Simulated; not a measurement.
# S3Lu2, HSE06: a self-consistent calculation at fixed positions

Program: an electronic-structure code (development build), plane waves with its own PAW datasets. The system is an isolated atom, molecule or cluster in a periodic box.

## Input

Lengths are in Å, energies in eV and positions fractional. Keys for the starting density, mixing and convergence are left out.

```yaml
crystal:
  lattice:
    - [10.817859, 0.0, 0.0]
    - [0.0, 13.838952, 0.0]
    - [0.0, 0.0, 11.274213]
  atoms:
    - { symbol: S, position: [0.582952468, 0.483668871, 0.361179979] }
    - { symbol: Lu, position: [0.623583553, 0.294243377, 0.402928494] }
    - { symbol: Lu, position: [0.622686141, 0.521321311, 0.588934059] }
    - { symbol: S, position: [0.376416447, 0.494367276, 0.638820021] }
    - { symbol: S, position: [0.580505848, 0.705756623, 0.549776759] }
kpoints:
  mp_grid: { grid: [1, 1, 1], shift: [0, 0, 0] }
magnetization:
  spin_polarized: false
scf:
  occupations: { method: fermi_dirac }
hamiltonian:
  pseudopotentials: { kind: paw }
  xc: hse06
basis:
  ecutwfc: 420
```

## Result

- Free energy: -32168.6200 eV per cell, -6433.7240 eV per atom (its zero depends on the PAW datasets)
- Valence electrons: 68
- k-points at the start of the run: 1
- Spin: not polarised

Electrons near each atom are the smooth valence density's integral over a sphere (radii in Å: S 1.32, Lu 1.40). The spheres may overlap, only waves up to 11 Å⁻¹ are summed, and the values aren't ionic charges.

| Atom | Electrons |
|---|---|
| S 1 | 5.19 |
| Lu 2 | 22.56 |
| Lu 3 | 22.71 |
| S 4 | 4.96 |
| S 5 | 5.01 |

Long-wave Fourier components of the smooth valence density, as its integral over the cell times exp(-iG·r), in electrons:

| h k l | d, Å | Re | Im |
|---|---|---|---|
| 0 1 0 | 13.839 | -44.1 | -14.8 |
| 0 0 1 | 11.274 | -52.8 | 0.72 |
| 1 0 0 | 10.818 | -48.4 | 34.5 |
| 0 1 1 | 8.741 | 17.3 | 2.18 |
| 0 1 -1 | 8.741 | 49.9 | 19.8 |
| 1 1 0 | 8.523 | 42.4 | -10.4 |
| 1 -1 0 | 8.523 | 20.5 | -29.4 |
| 1 0 1 | 7.806 | 42.8 | -28.8 |
| 1 0 -1 | 7.806 | 32.5 | -28.2 |
| 0 2 0 | 6.920 | 8.67 | 4.79 |
| 1 1 1 | 6.799 | -19.8 | 4.67 |
| 1 1 -1 | 6.799 | -44.7 | 14.9 |
| 1 -1 1 | 6.799 | -26.2 | 40.2 |
| 1 -1 -1 | 6.799 | -4.78 | 7.08 |

This state isn't known to be the ground state.
